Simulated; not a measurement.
# Lu4Tl2, PBEsol: a self-consistent calculation at fixed positions

Program: an electronic-structure code (development build), plane waves with its own PAW datasets. The cell is a known structure type with other elements put in, at an estimated volume. It was generated, and needn't be a real material.

## Input

Lengths are in Å, energies in eV and positions fractional. Keys for the starting density, mixing and convergence are left out.

```yaml
crystal:
  lattice:
    - [2.596024, 4.496444, 0.0]
    - [-2.596024, 4.496444, 0.0]
    - [0.0, 0.0, 6.51528]
  atoms:
    - { symbol: Lu, position: [0.0, 0.0, 0.0] }
    - { symbol: Lu, position: [0.0, 0.0, 0.5] }
    - { symbol: Lu, position: [0.3333, 0.3334, 0.75] }
    - { symbol: Lu, position: [0.6666, 0.6667, 0.25] }
    - { symbol: Tl, position: [0.3333, 0.3334, 0.25] }
    - { symbol: Tl, position: [0.6666, 0.6667, 0.75] }
kpoints:
  mp_grid: { grid: [4, 4, 3], shift: [0.0, 0.0, 0.0] }
magnetization:
  spin_polarized: false
scf:
  occupations: { method: fermi_dirac }
  lower_state_search: "off"
hamiltonian:
  pseudopotentials: { kind: paw }
  xc: pbesol
basis:
  ecutwfc: 420
```

## Result

- Free energy: -81039.0102 eV per cell, -13506.5017 eV per atom (its zero depends on the PAW datasets)
- Energy extrapolated to zero smearing: -81038.9193 eV per cell
- Valence electrons: 126
- k-points at the start of the run: 14
- Spin: not polarised

Electrons near each atom are the smooth valence density's integral over a sphere (radii in Å: Lu 1.40, Tl 1.40). The spheres may overlap, only waves up to 11 Å⁻¹ are summed, and the values aren't ionic charges.

| Atom | Electrons |
|---|---|
| Lu 1 | 22.86 |
| Lu 2 | 22.86 |
| Lu 3 | 22.88 |
| Lu 4 | 22.88 |
| Tl 5 | 11.49 |
| Tl 6 | 11.49 |

Long-wave Fourier components of the smooth valence density, as its integral over the cell times exp(-iG·r), in electrons:

| h k l | d, Å | Re | Im |
|---|---|---|---|
| 0 1 0 | 4.496 | 11.0 | 0.01 |
| 1 0 0 | 4.496 | 11.0 | -0.01 |
| 1 1 0 | 4.496 | 11.0 | 0.00 |
| 0 1 1 | 3.701 | 18.4 | -0.01 |
| 0 1 -1 | 3.701 | -18.4 | 0.01 |
| 1 0 1 | 3.701 | 18.4 | 0.01 |
| 1 0 -1 | 3.701 | -18.4 | -0.01 |
| 1 1 1 | 3.701 | -18.4 | 0.00 |
| 1 1 -1 | 3.701 | 18.4 | 0.00 |
| 0 0 2 | 3.258 | -15.2 | 0.00 |
| 0 1 2 | 2.638 | 53.2 | -0.01 |
| 0 1 -2 | 2.638 | 53.2 | -0.01 |
| 1 0 2 | 2.638 | 53.2 | 0.01 |
| 1 0 -2 | 2.638 | 53.2 | 0.01 |

This state isn't known to be the ground state.
